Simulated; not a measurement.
# N3O6CdCs, PBE: a self-consistent calculation at fixed positions

Program: an electronic-structure code (development build), plane waves with its own PAW datasets. The cell is a slab in vacuum. It was generated, and needn't be a real material.

## Input

Lengths are in Å, energies in eV and positions fractional. Keys for the starting density, mixing and convergence are left out.

```yaml
crystal:
  lattice:
    - [5.404725, 0.0, 0.0]
    - [0.125226, -5.544969, 0.0]
    - [0.0, 0.0, 17.358035]
  atoms:
    - { symbol: "N", position: [0.486487, 0.082359, 0.031613] }
    - { symbol: "N", position: [0.095335, 0.027015, 0.170394] }
    - { symbol: "N", position: [0.036252, 0.487393, 0.046915] }
    - { symbol: O, position: [0.61519, 0.998621, 0.288421] }
    - { symbol: O, position: [0.005817, 0.867723, 0.207974] }
    - { symbol: O, position: [0.861864, 0.609645, 0.018214] }
    - { symbol: Cd, position: [0.019492, 0.019248, 0.022005] }
    - { symbol: O, position: [0.579029, 0.072148, 0.095377] }
    - { symbol: O, position: [0.083411, 0.245457, 0.195585] }
    - { symbol: O, position: [0.242045, 0.562996, 0.042376] }
    - { symbol: Cs, position: [0.562605, 0.552358, 0.190598] }
kpoints:
  mp_grid: { grid: [4, 3, 1], shift: [0.5, 0.5, 0.0] }
magnetization:
  spin_polarized: false
scf:
  occupations: { method: fermi_dirac }
  lower_state_search: "off"
hamiltonian:
  pseudopotentials: { kind: paw }
  xc: pbe
basis:
  ecutwfc: 420
```

## Result

- Free energy: -18466.8648 eV per cell, -1678.8059 eV per atom (its zero depends on the PAW datasets)
- Energy extrapolated to zero smearing: -18466.6566 eV per cell
- Valence electrons: 80
- k-points at the start of the run: 6
- Spin: not polarised

Electrons near each atom are the smooth valence density's integral over a sphere (radii in Å: N 1.02, O 0.95, Cd 1.40, Cs 1.40). The spheres may overlap, only waves up to 11 Å⁻¹ are summed, and the values aren't ionic charges.

| Atom | Electrons |
|---|---|
| N 1 | 5.25 |
| N 2 | 6.03 |
| N 3 | 6.20 |
| O 4 | 5.18 |
| O 5 | 5.97 |
| O 6 | 5.93 |
| Cd 7 | 18.49 |
| O 8 | 5.90 |
| O 9 | 5.83 |
| O 10 | 6.03 |
| Cs 11 | 6.69 |

Long-wave Fourier components of the smooth valence density, as its integral over the cell times exp(-iG·r), in electrons:

| h k l | d, Å | Re | Im |
|---|---|---|---|
| 0 0 1 | 17.358 | 53.0 | -40.3 |
| 0 0 2 | 8.679 | 16.2 | -32.1 |
| 0 0 3 | 5.786 | 15.3 | -10.1 |
| 0 1 0 | 5.545 | 20.0 | -1.52 |
| 1 0 0 | 5.403 | 19.8 | -1.46 |
| 0 1 1 | 5.282 | 9.68 | -11.5 |
| 0 1 -1 | 5.282 | 12.2 | 8.79 |
| 1 0 1 | 5.159 | 20.6 | -8.64 |
| 1 0 -1 | 5.159 | 19.2 | -0.41 |
| 0 1 2 | 4.673 | 0.35 | -3.80 |
| 0 1 -2 | 4.673 | 5.70 | 3.63 |
| 1 0 2 | 4.587 | 9.69 | -12.5 |
| 1 0 -2 | 4.587 | 19.0 | 4.56 |
| 0 0 4 | 4.340 | 26.7 | -11.3 |

This state isn't known to be the ground state.
